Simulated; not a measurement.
# Ni2In6Y2, PBE: a self-consistent calculation at fixed positions

Program: an electronic-structure code (development build), plane waves with its own PAW datasets. The cell is a known structure type with other elements put in, then strained and with its atoms displaced. It was generated, and needn't be a real material.

## Input

Lengths are in Å, energies in eV and positions fractional. Keys for the starting density, mixing and convergence are left out.

```yaml
crystal:
  lattice:
    - [-4.691275, 0.0146, 0.052159]
    - [0.01437, -4.436146, -0.044047]
    - [-0.143487, 2.335015, 11.107457]
  atoms:
    - { symbol: Ni, position: [0.502705, 0.592154, 0.226624] }
    - { symbol: In, position: [0.063855, 0.546291, 0.148195] }
    - { symbol: "Y", position: [0.001687, 0.124087, 0.339654] }
    - { symbol: In, position: [0.497718, 0.013256, 0.108048] }
    - { symbol: In, position: [0.511827, 0.243339, 0.545629] }
    - { symbol: Ni, position: [0.490209, 0.377034, 0.777609] }
    - { symbol: In, position: [0.516189, 0.702467, 0.459302] }
    - { symbol: "Y", position: [0.00114, 0.829931, 0.677056] }
    - { symbol: In, position: [0.00334, 0.476131, 0.915963] }
    - { symbol: In, position: [0.499215, 0.941186, 0.873824] }
kpoints:
  mp_grid: { grid: [4, 4, 2], shift: [0.5, 0.5, 0.5] }
magnetization:
  spin_polarized: false
scf:
  occupations: { method: fermi_dirac }
  lower_state_search: "off"
hamiltonian:
  pseudopotentials: { kind: paw }
  xc: pbe
basis:
  ecutwfc: 420
```

## Result

- Free energy: -52963.5338 eV per cell, -5296.3534 eV per atom (its zero depends on the PAW datasets)
- Energy extrapolated to zero smearing: -52963.4312 eV per cell
- Valence electrons: 136
- k-points at the start of the run: 16
- Spin: not polarised

Electrons near each atom are the smooth valence density's integral over a sphere (radii in Å: Ni 1.38, In 1.40, Y 1.40). The spheres may overlap, only waves up to 11 Å⁻¹ are summed, and the values aren't ionic charges.

| Atom | Electrons |
|---|---|
| Ni 1 | 17.80 |
| In 2 | 11.80 |
| Y 3 | 8.76 |
| In 4 | 11.61 |
| In 5 | 11.88 |
| Ni 6 | 17.64 |
| In 7 | 11.86 |
| Y 8 | 8.71 |
| In 9 | 11.51 |
| In 10 | 11.72 |

Long-wave Fourier components of the smooth valence density, as its integral over the cell times exp(-iG·r), in electrons:

| h k l | d, Å | Re | Im |
|---|---|---|---|
| 0 0 1 | 11.082 | 8.15 | -1.84 |
| 0 0 2 | 5.541 | -17.2 | 0.48 |
| 1 0 0 | 4.690 | -37.6 | -3.43 |
| 0 1 -1 | 4.366 | -20.1 | -2.71 |
| 1 0 1 | 4.356 | 4.21 | -7.32 |
| 0 1 0 | 4.332 | -18.3 | 2.53 |
| 1 0 -1 | 4.284 | 7.69 | -1.31 |
| 0 1 -2 | 3.837 | 10.9 | -1.60 |
| 0 1 1 | 3.769 | 8.84 | 6.02 |
| 0 0 3 | 3.694 | -32.1 | 3.15 |
| 1 0 2 | 3.622 | 3.95 | 3.01 |
| 1 0 -2 | 3.539 | 9.79 | 2.75 |
| 1 -1 1 | 3.213 | 0.87 | 1.95 |
| 1 -1 0 | 3.184 | 0.12 | 1.04 |

This state isn't known to be the ground state.
